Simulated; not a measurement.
# Se2Si4, PBE: a self-consistent calculation at fixed positions

Program: an electronic-structure code (development build), plane waves with its own PAW datasets. The cell is a known structure type with other elements put in, then strained and with its atoms displaced. It was generated, and needn't be a real material.

## Input

Lengths are in Å, energies in eV and positions fractional. Keys for the starting density, mixing and convergence are left out.

```yaml
crystal:
  lattice:
    - [6.19834, 0.007179, 0.002926]
    - [0.004402, 3.797898, -0.009054]
    - [0.002559, -0.012913, 5.404621]
  atoms:
    - { symbol: Se, position: [0.240425, 0.209068, 0.175788] }
    - { symbol: Se, position: [0.74563, 0.76242, 0.859317] }
    - { symbol: Si, position: [0.05627, 0.229366, 0.583915] }
    - { symbol: Si, position: [0.486059, 0.237907, 0.633992] }
    - { symbol: Si, position: [0.585668, 0.763144, 0.34789] }
    - { symbol: Si, position: [0.926077, 0.719717, 0.371578] }
kpoints:
  mp_grid: { grid: [3, 5, 4], shift: [0.0, 0.0, 0.0] }
magnetization:
  spin_polarized: false
scf:
  occupations: { method: fermi_dirac }
  lower_state_search: "off"
hamiltonian:
  pseudopotentials: { kind: paw }
  xc: pbe
basis:
  ecutwfc: 420
```

## Result

- Free energy: -13478.4754 eV per cell, -2246.4126 eV per atom (its zero depends on the PAW datasets)
- Energy extrapolated to zero smearing: -13478.4359 eV per cell
- Valence electrons: 48
- k-points at the start of the run: 31
- Spin: not polarised

Electrons near each atom are the smooth valence density's integral over a sphere (radii in Å: Se 1.40, Si 1.40). The spheres may overlap, only waves up to 11 Å⁻¹ are summed, and the values aren't ionic charges.

| Atom | Electrons |
|---|---|
| Se 1 | 14.90 |
| Se 2 | 14.90 |
| Si 3 | 3.29 |
| Si 4 | 3.06 |
| Si 5 | 3.38 |
| Si 6 | 3.53 |

Long-wave Fourier components of the smooth valence density, as its integral over the cell times exp(-iG·r), in electrons:

| h k l | d, Å | Re | Im |
|---|---|---|---|
| 1 0 0 | 6.198 | 0.42 | 1.56 |
| 0 0 1 | 5.405 | 7.67 | -2.47 |
| 1 0 1 | 4.075 | -19.7 | 0.48 |
| 1 0 -1 | 4.072 | 18.9 | 3.16 |
| 0 1 0 | 3.798 | 4.27 | 0.42 |
| 1 1 0 | 3.242 | -24.2 | -3.00 |
| 1 -1 0 | 3.235 | 24.0 | -1.22 |
| 0 1 -1 | 3.114 | 16.8 | 4.10 |
| 0 1 1 | 3.100 | -13.4 | 0.81 |
| 2 0 0 | 3.099 | -19.0 | -2.57 |
| 1 1 -1 | 2.784 | -6.40 | -2.38 |
| 1 -1 1 | 2.781 | 7.87 | -1.56 |
| 1 1 1 | 2.776 | -13.5 | 0.30 |
| 1 -1 -1 | 2.770 | 12.6 | 1.22 |

This state isn't known to be the ground state.
